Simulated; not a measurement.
# Rh7Tl3, a composed functional: a self-consistent calculation at fixed positions

Program: an electronic-structure code (development build), plane waves with its own PAW datasets. The cell is a known structure type with other elements put in, at an estimated volume. It was generated, and needn't be a real material.

## Input

Lengths are in Å, energies in eV and positions fractional. Keys for the starting density, mixing and convergence are left out.

```yaml
crystal:
  lattice:
    - [4.91644933, 0.0, 0.0]
    - [2.45822466, -5.83283698, 0.0]
    - [0.0, 0.0, -6.38918358]
  atoms:
    - { symbol: Rh, position: [0.1073, 0.7854, 0.8049] }
    - { symbol: Rh, position: [0.8927, 0.2146, 0.8049] }
    - { symbol: Rh, position: [0.8927, 0.2146, 0.1951] }
    - { symbol: Rh, position: [0.1073, 0.7854, 0.1951] }
    - { symbol: Tl, position: [0.6625, 0.675, 0.5] }
    - { symbol: Tl, position: [0.3375, 0.325, 0.5] }
    - { symbol: Tl, position: [0.5, 0.0, 0.0] }
    - { symbol: Rh, position: [0.5, 0.5, 0.0] }
    - { symbol: Rh, position: [0.0, 0.5, 0.0] }
    - { symbol: Rh, position: [0.0, 0.0, 0.5] }
kpoints:
  mp_grid: { grid: [4, 3, 3], shift: [0.0, 0.5, 0.5] }
magnetization:
  spin_polarized: false
scf:
  occupations: { method: fermi_dirac }
  lower_state_search: "off"
hamiltonian:
  pseudopotentials: { kind: paw }
  xc: { exchange: rpbe, correlation: none }
basis:
  ecutwfc: 420
```

## Result

- Free energy: -78377.2953 eV per cell, -7837.7295 eV per atom (its zero depends on the PAW datasets)
- Energy extrapolated to zero smearing: -78377.1367 eV per cell
- Valence electrons: 158
- k-points at the start of the run: 14
- Spin: not polarised

Electrons near each atom are the smooth valence density's integral over a sphere (radii in Å: Rh 1.40, Tl 1.40). The spheres may overlap, only waves up to 11 Å⁻¹ are summed, and the values aren't ionic charges.

| Atom | Electrons |
|---|---|
| Rh 1 | 16.67 |
| Rh 2 | 16.67 |
| Rh 3 | 16.67 |
| Rh 4 | 16.67 |
| Tl 5 | 11.27 |
| Tl 6 | 11.27 |
| Tl 7 | 11.30 |
| Rh 8 | 16.76 |
| Rh 9 | 16.76 |
| Rh 10 | 16.81 |

Long-wave Fourier components of the smooth valence density, as its integral over the cell times exp(-iG·r), in electrons:

| h k l | d, Å | Re | Im |
|---|---|---|---|
| 0 0 1 | 6.389 | 24.7 | 0.00 |
| 0 1 0 | 5.833 | -0.80 | 0.00 |
| 1 1 0 | 4.530 | 36.9 | 0.00 |
| 1 0 0 | 4.530 | 36.9 | 0.00 |
| 0 1 1 | 4.308 | -18.5 | 0.00 |
| 0 1 -1 | 4.308 | -18.5 | 0.00 |
| 1 0 1 | 3.696 | 1.10 | 0.00 |
| 1 0 -1 | 3.696 | 1.10 | 0.00 |
| 1 1 1 | 3.696 | 1.09 | 0.00 |
| 1 1 -1 | 3.696 | 1.09 | 0.00 |
| 0 0 2 | 3.195 | 21.1 | 0.00 |
| 1 2 0 | 3.050 | -0.96 | 0.00 |
| 1 -1 0 | 3.050 | -0.97 | 0.00 |
| 0 2 0 | 2.916 | -7.72 | 0.00 |

This state isn't known to be the ground state.
